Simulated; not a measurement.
# F4Mg2, a composed functional: a self-consistent calculation at fixed positions

Program: an electronic-structure code (development build), plane waves with its own PAW datasets. The cell is strained, with displaced atoms. It was generated, and needn't be a real material.

## Input

Lengths are in Å, energies in eV and positions fractional. Keys for the starting density, mixing and convergence are left out.

```yaml
crystal:
  lattice:
    - [4.571979, 0.030804, -0.016051]
    - [0.030804, 4.556933, -0.010474]
    - [-0.010607, -0.006922, 2.906779]
  atoms:
    - { symbol: F, position: [0.329523, 0.295836, 0.994648] }
    - { symbol: F, position: [0.230776, 0.77952, 0.477751] }
    - { symbol: F, position: [0.709263, 0.692949, 0.995832] }
    - { symbol: F, position: [0.786919, 0.192015, 0.484487] }
    - { symbol: Mg, position: [0.02329, 0.974469, 0.025178] }
    - { symbol: Mg, position: [0.46501, 0.49265, 0.542167] }
kpoints:
  mp_grid: { grid: [3, 3, 4], shift: [0, 0, 0] }
magnetization:
  spin_polarized: false
scf:
  occupations: { method: fermi_dirac }
hamiltonian:
  pseudopotentials: { kind: paw }
  xc:
    exchange: pbe
    correlation: pbe
    exx: { coeff: 0.471, omega: 0.236 }
basis:
  ecutwfc: 420
```

## Result

The hybrid ran on the mesh above. Its free energy and density were then corrected to a 4×4×6 mesh, by adding the change that a PBE run showed between the two meshes.

- Free energy: -7090.4744 eV per cell, -1181.7457 eV per atom (its zero depends on the PAW datasets)
- Valence electrons: 48
- k-points at the start of the run: 19
- Spin: not polarised

Electrons near each atom are the smooth valence density's integral over a sphere (radii in Å: F 0.96, Mg 1.40). The spheres may overlap, only waves up to 11 Å⁻¹ are summed, and the values aren't ionic charges.

| Atom | Electrons |
|---|---|
| F 1 | 6.91 |
| F 2 | 6.93 |
| F 3 | 6.85 |
| F 4 | 6.83 |
| Mg 5 | 9.97 |
| Mg 6 | 11.31 |

Long-wave Fourier components of the smooth valence density, as its integral over the cell times exp(-iG·r), in electrons:

| h k l | d, Å | Re | Im |
|---|---|---|---|
| 1 0 0 | 4.572 | -2.39 | -2.40 |
| 0 1 0 | 4.557 | -0.73 | 1.08 |
| 1 1 0 | 3.249 | 17.0 | 3.20 |
| 1 -1 0 | 3.206 | 15.2 | -1.20 |
| 0 0 1 | 2.907 | 0.23 | -0.24 |
| 1 0 -1 | 2.461 | 7.12 | 3.97 |
| 0 1 -1 | 2.456 | 6.30 | 4.08 |
| 0 1 1 | 2.445 | 7.33 | -2.16 |
| 1 0 1 | 2.445 | 7.15 | -2.04 |
| 2 0 0 | 2.286 | -3.49 | 3.49 |
| 0 2 0 | 2.278 | -2.91 | 0.67 |
| 1 1 -1 | 2.175 | -14.7 | -0.47 |
| 1 1 1 | 2.157 | -15.5 | -1.83 |
| 1 -1 -1 | 2.155 | 16.9 | -7.21 |

This state isn't known to be the ground state.
